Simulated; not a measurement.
# Ti2S2Fe2O2, PBE +U: a self-consistent calculation at fixed positions

Program: an electronic-structure code (development build), plane waves with its own PAW datasets. The cell is a known structure type with other elements put in, at an estimated volume. It was generated, and needn't be a real material.

## Input

Lengths are in Å, energies in eV and positions fractional. Keys for the starting density, mixing and convergence are left out.

```yaml
crystal:
  lattice:
    - [3.89861612, 0.0, 0.0]
    - [0.0, 3.89861612, 0.0]
    - [0.0, 0.0, 8.81852859]
  atoms:
    - { symbol: Ti, position: [0.75, 0.25, 0.5], spin: 0.75 }
    - { symbol: Ti, position: [0.25, 0.75, 0.5], spin: -0.75 }
    - { symbol: S, position: [0.25, 0.25, 0.3442] }
    - { symbol: S, position: [0.75, 0.75, 0.6558] }
    - { symbol: Fe, position: [0.25, 0.75, 0.0], spin: 3.0 }
    - { symbol: Fe, position: [0.75, 0.25, 0.0], spin: -3.0 }
    - { symbol: O, position: [0.25, 0.25, 0.9256] }
    - { symbol: O, position: [0.75, 0.75, 0.0744] }
kpoints:
  mp_grid: { grid: [5, 5, 2], shift: [0.5, 0.5, 0.0] }
magnetization:
  spin_polarized: true
scf:
  occupations: { method: fermi_dirac }
hamiltonian:
  pseudopotentials: { kind: paw }
  xc: pbe
  hubbard:
    projectors: all-electron-ortho-atomic
    sites:
      - { species: Fe, l: d, u_eff: 4.22 }
      - { species: Ti, l: d, u_eff: 5.22 }
      - { species: O, l: p, u_eff: 0.0 }
    v: [{ species: [Fe, O], l: [d, p], v: 1.1, r_cut: 2.468 }]
total_charge: 1
basis:
  ecutwfc: 420
```

## Result

- Free energy: -16899.4188 eV per cell, -2112.4273 eV per atom (its zero depends on the PAW datasets)
- Energy extrapolated to zero smearing: -16899.3828 eV per cell
- Valence electrons: 79
- k-points at the start of the run: 26 (the crystal's symmetry wasn't imposed)
- Spin: collinear
- Total spin moment of the cell: about -1.1 μB

Electrons near each atom are the smooth valence density's integral over a sphere (radii in Å: Ti 1.40, S 1.32, Fe 1.40, O 0.95). The spheres may overlap, only waves up to 11 Å⁻¹ are summed, and the values aren't ionic charges. The spin moments are the program's own, from other spheres that don't overlap.

| Atom | Electrons | Spin moment, μB |
|---|---|---|
| Ti 1 | 11.06 | 0.34 |
| Ti 2 | 11.19 | -1.29 |
| S 3 | 5.55 | 0.04 |
| S 4 | 5.55 | 0.04 |
| Fe 5 | 15.37 | 3.44 |
| Fe 6 | 15.42 | -3.32 |
| O 7 | 5.64 | 0.04 |
| O 8 | 5.64 | 0.04 |

Long-wave Fourier components of the smooth valence density, as its integral over the cell times exp(-iG·r), in electrons:

| h k l | d, Å | Re | Im |
|---|---|---|---|
| 0 0 1 | 8.819 | 12.5 | 0.00 |
| 0 0 2 | 4.409 | 48.0 | 0.00 |
| 0 1 0 | 3.899 | 0.00 | 0.12 |
| 1 0 0 | 3.899 | 0.00 | -0.12 |
| 0 1 1 | 3.566 | -1.14 | -0.17 |
| 0 1 -1 | 3.566 | 1.14 | -0.17 |
| 1 0 1 | 3.566 | -1.14 | 0.17 |
| 1 0 -1 | 3.566 | 1.14 | 0.17 |
| 0 0 3 | 2.939 | 14.0 | 0.00 |
| 0 1 2 | 2.921 | 12.1 | 0.02 |
| 0 1 -2 | 2.921 | -12.1 | 0.02 |
| 1 0 2 | 2.921 | 12.1 | -0.02 |
| 1 0 -2 | 2.921 | -12.1 | -0.02 |
| 1 1 0 | 2.757 | 22.1 | 0.00 |

A later search on this cell and these settings reached a state 1.9 meV per atom lower, so the state above isn't the ground state.
